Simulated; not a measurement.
# S2DyRb, PBE +U: a self-consistent calculation at fixed positions

Program: an electronic-structure code (development build), plane waves with its own PAW datasets. The cell is a known structure type with other elements put in, then strained and with its atoms displaced. It was generated, and needn't be a real material.

## Input

Lengths are in Å, energies in eV and positions fractional. Keys for the starting density, mixing and convergence are left out.

```yaml
crystal:
  lattice:
    - [2.110896, -3.626938, 0.043574]
    - [-2.207473, 1.058473, 7.709522]
    - [-2.150252, -3.64966, 0.087896]
  atoms:
    - { symbol: S, position: [0.496615, 0.712472, 0.754834] }
    - { symbol: S, position: [0.526353, 0.315471, 0.245051] }
    - { symbol: Dy, position: [0.016419, 0.501795, 0.4914], spin: 5.0 }
    - { symbol: Rb, position: [0.005847, 0.994766, 0.994357] }
kpoints:
  mp_grid: { grid: [5, 3, 5], shift: [0.0, 0.5, 0.5] }
magnetization:
  spin_polarized: true
scf:
  occupations: { method: fermi_dirac }
hamiltonian:
  pseudopotentials: { kind: paw }
  xc: pbe
  hubbard:
    sites: [{ species: Dy, l: f, u_eff: 6.65 }]
    projectors: all-electron-ortho-atomic
basis:
  ecutwfc: 420
```

## Result

- Free energy: -15683.3749 eV per cell, -3920.8437 eV per atom (its zero depends on the PAW datasets)
- Energy extrapolated to zero smearing: -15683.3749 eV per cell
- Valence electrons: 41
- k-points at the start of the run: 38
- Spin: collinear
- Total spin moment of the cell: about 5.0 μB

Electrons near each atom are the smooth valence density's integral over a sphere (radii in Å: S 1.32, Dy 1.40, Rb 1.40). The spheres may overlap, only waves up to 11 Å⁻¹ are summed, and the values aren't ionic charges. The spin moments are the program's own, from other spheres that don't overlap.

| Atom | Electrons | Spin moment, μB |
|---|---|---|
| S 1 | 5.31 | -0.02 |
| S 2 | 5.34 | -0.02 |
| Dy 3 | 17.53 | 4.99 |
| Rb 4 | 7.47 | 0.00 |

Eigenvalues of the Hubbard occupation matrices (spin up; spin down):

- Dy 3 4f: 1.00 1.00 1.00 1.00 1.00 1.00 1.00; 0.00 0.00 0.00 0.01 0.02 1.00 1.00

Long-wave Fourier components of the smooth valence density, as the integral over the cell of the density times exp(-iG·r), in electrons:

| h k l | d, Å | Re | Im |
|---|---|---|---|
| 0 1 0 | 7.704 | -13.9 | 0.79 |
| 0 2 0 | 3.852 | 13.9 | 1.09 |
| 0 0 1 | 3.626 | -8.58 | -0.57 |
| 1 -1 0 | 3.615 | -7.11 | 0.95 |
| 1 0 1 | 3.612 | -8.34 | 0.65 |
| 0 1 1 | 3.555 | 12.2 | 1.53 |
| 1 0 0 | 3.489 | 11.9 | -1.12 |
| 1 -1 1 | 3.433 | 12.0 | -0.78 |
| 1 1 1 | 3.129 | 22.5 | -1.50 |
| 1 -2 0 | 3.091 | 21.8 | -0.95 |
| 0 1 -1 | 3.061 | 22.1 | -1.31 |
| 0 2 1 | 2.938 | -5.28 | -0.52 |
| 1 1 0 | 2.870 | -6.09 | 1.04 |
| 1 -2 1 | 2.809 | -5.47 | 0.34 |

This state isn't known to be the ground state. An open f shell has many self-consistent states, and a run often ends in a higher one.
